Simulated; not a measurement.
# Rh3Sc, r2SCAN: a self-consistent calculation at fixed positions

Program: an electronic-structure code (development build), plane waves with its own PAW datasets. The cell matches entry 1538063 of the Crystallography Open Database, at 1.016 times its volume per atom.

## Input

Lengths are in Å, energies in eV and positions fractional. Keys for the starting density, mixing and convergence are left out.

```yaml
crystal:
  lattice:
    - [3.91828883, 0.0, 0.0]
    - [0.0, 3.91828883, 0.0]
    - [0.0, 0.0, 3.91828883]
  atoms:
    - { symbol: Rh, position: [0.0, 0.5, 0.5] }
    - { symbol: Rh, position: [0.5, 0.0, 0.5] }
    - { symbol: Rh, position: [0.5, 0.5, 0.0] }
    - { symbol: Sc, position: [0.0, 0.0, 0.0] }
kpoints:
  mp_grid: { grid: [5, 5, 5], shift: [0.5, 0.5, 0.5] }
magnetization:
  spin_polarized: false
scf:
  occupations: { method: fermi_dirac }
  lower_state_search: "off"
hamiltonian:
  pseudopotentials: { kind: paw }
  xc: r2scan
basis:
  ecutwfc: 500
```

## Result

- Free energy: -21389.0804 eV per cell, -5347.2701 eV per atom (its zero depends on the PAW datasets)
- Energy extrapolated to zero smearing: -21389.0283 eV per cell
- Valence electrons: 62
- k-points at the start of the run: 10
- Spin: not polarised

Electrons near each atom are the smooth valence density's integral over a sphere (radii in Å: Rh 1.40, Sc 1.40). The spheres may overlap, only waves up to 11 Å⁻¹ are summed, and the values aren't ionic charges.

| Atom | Electrons |
|---|---|
| Rh 1 | 16.37 |
| Rh 2 | 16.37 |
| Rh 3 | 16.37 |
| Sc 4 | 9.82 |

Long-wave Fourier components of the smooth valence density, as its integral over the cell times exp(-iG·r), in electrons:

| h k l | d, Å | Re | Im |
|---|---|---|---|
| 0 0 1 | 3.918 | -5.15 | 0.00 |
| 0 1 0 | 3.918 | -5.15 | 0.00 |
| 1 0 0 | 3.918 | -5.15 | 0.00 |
| 0 1 1 | 2.771 | -4.11 | 0.00 |
| 0 1 -1 | 2.771 | -4.11 | 0.00 |
| 1 0 1 | 2.771 | -4.11 | 0.00 |
| 1 0 -1 | 2.771 | -4.11 | 0.00 |
| 1 1 0 | 2.771 | -4.11 | 0.00 |
| 1 -1 0 | 2.771 | -4.11 | 0.00 |
| 1 1 1 | 2.262 | 28.5 | 0.00 |
| 1 1 -1 | 2.262 | 28.5 | 0.00 |
| 1 -1 1 | 2.262 | 28.5 | 0.00 |
| 1 -1 -1 | 2.262 | 28.5 | 0.00 |
| 0 0 2 | 1.959 | 23.3 | 0.00 |

This state isn't known to be the ground state.
